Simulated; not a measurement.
# O3CoGd, r2SCAN with spin-orbit coupling: a self-consistent calculation at fixed positions

Program: an electronic-structure code (development build), plane waves with its own PAW datasets. The cell is a known structure type with other elements put in, at an estimated volume. It was generated, and needn't be a real material.

## Input

Lengths are in Å, energies in eV and positions fractional. Keys for the starting density, mixing and convergence are left out.

```yaml
crystal:
  lattice:
    - [3.758857, 0.0, 0.0]
    - [0.0, 3.758857, 0.0]
    - [0.0, 0.0, 3.758857]
  atoms:
    - { symbol: O, position: [0.5, 0.5, 0.0] }
    - { symbol: O, position: [0.0, 0.5, 0.5] }
    - { symbol: O, position: [0.5, 0.0, 0.5] }
    - { symbol: Co, position: [0.5, 0.5, 0.5], spin: 3, spin_axis: [1.0, 0.0, 0.0] }
    - { symbol: Gd, position: [0.0, 0.0, 0.0], spin: 7, spin_axis: [1.0, 0.0, 0.0] }
kpoints:
  mp_grid: { grid: [5, 5, 5], shift: [0.5, 0.5, 0.5] }
magnetization:
  noncollinear: true
  spin_orbit: true
scf:
  occupations: { method: fermi_dirac }
hamiltonian:
  pseudopotentials: { kind: paw_fr }
  xc: r2scan
basis:
  ecutwfc: 500
```

## Result

- Free energy: -16167.1753 eV per cell, -3233.4351 eV per atom (its zero depends on the PAW datasets)
- Energy extrapolated to zero smearing: -16167.1232 eV per cell
- Valence electrons: 53
- k-points at the start of the run: 18
- Spin: spinor wavefunctions
- Total spin moment of the cell: about (8.7, 0.0, 0.0) μB

Electrons near each atom are the smooth valence density's integral over a sphere (radii in Å: O 0.95, Co 1.39, Gd 1.40). The spheres may overlap, only waves up to 11 Å⁻¹ are summed, and the values aren't ionic charges. The spin moments are the program's own, under a smooth weight round each atom that overlaps its neighbours', so an atom can show some of a neighbour's spin and they needn't add up to the total.

| Atom | Electrons | Spin moment (x, y, z), μB |
|---|---|---|
| O 1 | 5.76 | 0.20, 0.00, 0.00 |
| O 2 | 5.76 | 0.21, 0.00, 0.00 |
| O 3 | 5.76 | 0.20, 0.00, 0.00 |
| Co 4 | 18.21 | 1.55, 0.00, 0.00 |
| Gd 5 | 15.48 | 6.68, 0.00, 0.00 |

Long-wave Fourier components of the smooth valence density, as its integral over the cell times exp(-iG·r), in electrons:

| h k l | d, Å | Re | Im |
|---|---|---|---|
| 0 0 1 | 3.759 | -6.54 | 0.00 |
| 0 1 0 | 3.759 | -6.54 | 0.00 |
| 1 0 0 | 3.759 | -6.54 | 0.00 |
| 0 1 1 | 2.658 | 16.8 | 0.00 |
| 0 1 -1 | 2.658 | 16.8 | 0.00 |
| 1 0 1 | 2.658 | 16.8 | 0.00 |
| 1 0 -1 | 2.658 | 16.8 | 0.00 |
| 1 1 0 | 2.658 | 16.8 | 0.00 |
| 1 -1 0 | 2.658 | 16.8 | 0.00 |
| 1 1 1 | 2.170 | 7.30 | 0.00 |
| 1 1 -1 | 2.170 | 7.30 | 0.00 |
| 1 -1 1 | 2.170 | 7.30 | 0.00 |
| 1 -1 -1 | 2.170 | 7.30 | 0.00 |
| 0 0 2 | 1.879 | 23.2 | 0.00 |

A later search on this cell and these settings reached a state 29 meV per atom lower, so the state above isn't the ground state.
